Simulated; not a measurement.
# Pb2Pd2O4, PBE: a self-consistent calculation at fixed positions

Program: an electronic-structure code (development build), plane waves with its own PAW datasets. The cell is strained, with displaced atoms. It was generated, and needn't be a real material.

## Input

Lengths are in Å, energies in eV and positions fractional. Keys for the starting density, mixing and convergence are left out.

```yaml
crystal:
  lattice:
    - [-0.106092, 0.010113, 4.766808]
    - [4.625676, -2.619101, 2.26979]
    - [4.854191, 2.831096, -2.485162]
  atoms:
    - { symbol: Pb, position: [0.027318, 0.740527, 0.264799] }
    - { symbol: Pb, position: [0.965317, 0.251291, 0.748143] }
    - { symbol: Pd, position: [0.50568, 0.017031, 0.497445] }
    - { symbol: Pd, position: [0.520259, 0.479235, 0.006531] }
    - { symbol: O, position: [0.994054, 0.364615, 0.352141] }
    - { symbol: O, position: [0.506577, 0.15668, 0.148869] }
    - { symbol: O, position: [0.023058, 0.642079, 0.647689] }
    - { symbol: O, position: [0.502719, 0.850519, 0.853163] }
kpoints:
  mp_grid: { grid: [5, 4, 4], shift: [0.5, 0.5, 0.5] }
magnetization:
  spin_polarized: false
scf:
  occupations: { method: fermi_dirac, width: 0.085 }
  lower_state_search: "off"
hamiltonian:
  pseudopotentials: { kind: paw }
  xc: pbe
basis:
  ecutwfc: 420
```

## Result

- Free energy: -40024.2309 eV per cell, -5003.0289 eV per atom (its zero depends on the PAW datasets)
- Energy extrapolated to zero smearing: -40024.2213 eV per cell
- Valence electrons: 88
- k-points at the start of the run: 40
- Spin: not polarised

Electrons near each atom are the smooth valence density's integral over a sphere (radii in Å: Pb 1.40, Pd 1.40, O 0.95). The spheres may overlap, only waves up to 11 Å⁻¹ are summed, and the values aren't ionic charges.

| Atom | Electrons |
|---|---|
| Pb 1 | 12.04 |
| Pb 2 | 11.93 |
| Pd 3 | 17.29 |
| Pd 4 | 17.70 |
| O 5 | 5.65 |
| O 6 | 5.68 |
| O 7 | 5.62 |
| O 8 | 5.59 |

Long-wave Fourier components of the smooth valence density, as the integral over the cell of the density times exp(-iG·r), in electrons:

| h k l | d, Å | Re | Im |
|---|---|---|---|
| 0 0 1 | 4.822 | -1.13 | -0.83 |
| 0 1 1 | 4.733 | -14.5 | -0.13 |
| 0 1 0 | 4.638 | -1.37 | -3.47 |
| 1 0 -1 | 4.334 | -10.3 | 1.23 |
| 1 1 0 | 4.180 | -8.30 | 2.95 |
| 1 0 0 | 3.599 | -8.87 | 2.28 |
| 1 1 -1 | 3.578 | 8.57 | -3.31 |
| 1 0 -2 | 2.945 | -36.6 | -0.12 |
| 1 -1 -1 | 2.871 | 37.5 | -1.18 |
| 1 1 1 | 2.858 | 36.1 | -1.70 |
| 0 1 2 | 2.786 | -1.27 | -1.19 |
| 1 2 0 | 2.771 | -34.0 | 0.23 |
| 0 1 -1 | 2.728 | -18.1 | -1.71 |
| 1 -1 -2 | 2.687 | 16.3 | -2.28 |

This state isn't known to be the ground state.
